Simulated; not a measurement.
# SnOYb3, PBE: a self-consistent calculation at fixed positions

Program: an electronic-structure code (development build), plane waves with its own PAW datasets. The cell matches entry 1535981 of the Crystallography Open Database, at 1.023 times its volume per atom.

## Input

Lengths are in Å, energies in eV and positions fractional. Keys for the starting density, mixing and convergence are left out.

```yaml
crystal:
  lattice:
    - [4.87296, 0.0, 0.0]
    - [0.0, 4.87296, 0.0]
    - [0.0, 0.0, 4.87296]
  atoms:
    - { symbol: Sn, position: [0.0, 0.0, 0.0] }
    - { symbol: O, position: [0.5, 0.5, 0.5] }
    - { symbol: Yb, position: [0.0, 0.5, 0.5] }
    - { symbol: Yb, position: [0.5, 0.0, 0.5] }
    - { symbol: Yb, position: [0.5, 0.5, 0.0] }
kpoints:
  mp_grid: { grid: [4, 4, 4], shift: [0.0, 0.0, 0.0] }
magnetization:
  spin_polarized: false
scf:
  occupations: { method: fermi_dirac }
  lower_state_search: "off"
hamiltonian:
  pseudopotentials: { kind: paw }
  xc: pbe
basis:
  ecutwfc: 420
```

## Result

- Free energy: -47981.9502 eV per cell, -9596.3900 eV per atom (its zero depends on the PAW datasets)
- Energy extrapolated to zero smearing: -47981.8658 eV per cell
- Valence electrons: 92
- k-points at the start of the run: 10
- Spin: not polarised

Electrons near each atom are the smooth valence density's integral over a sphere (radii in Å: Sn 1.40, O 0.95, Yb 1.40). The spheres may overlap, only waves up to 11 Å⁻¹ are summed, and the values aren't ionic charges.

| Atom | Electrons |
|---|---|
| Sn 1 | 12.28 |
| O 2 | 5.65 |
| Yb 3 | 22.09 |
| Yb 4 | 22.09 |
| Yb 5 | 22.09 |

Long-wave Fourier components of the smooth valence density, as its integral over the cell times exp(-iG·r), in electrons:

| h k l | d, Å | Re | Im |
|---|---|---|---|
| 0 0 1 | 4.873 | -14.4 | 0.00 |
| 0 1 0 | 4.873 | -14.4 | 0.00 |
| 1 0 0 | 4.873 | -14.4 | 0.00 |
| 0 1 1 | 3.446 | -3.75 | 0.00 |
| 0 1 -1 | 3.446 | -3.75 | 0.00 |
| 1 0 1 | 3.446 | -3.75 | 0.00 |
| 1 0 -1 | 3.446 | -3.75 | 0.00 |
| 1 1 0 | 3.446 | -3.75 | 0.00 |
| 1 -1 0 | 3.446 | -3.75 | 0.00 |
| 1 1 1 | 2.813 | 50.8 | 0.00 |
| 1 1 -1 | 2.813 | 50.8 | 0.00 |
| 1 -1 1 | 2.813 | 50.8 | 0.00 |
| 1 -1 -1 | 2.813 | 50.8 | 0.00 |
| 0 0 2 | 2.437 | 53.4 | 0.00 |

This state isn't known to be the ground state.
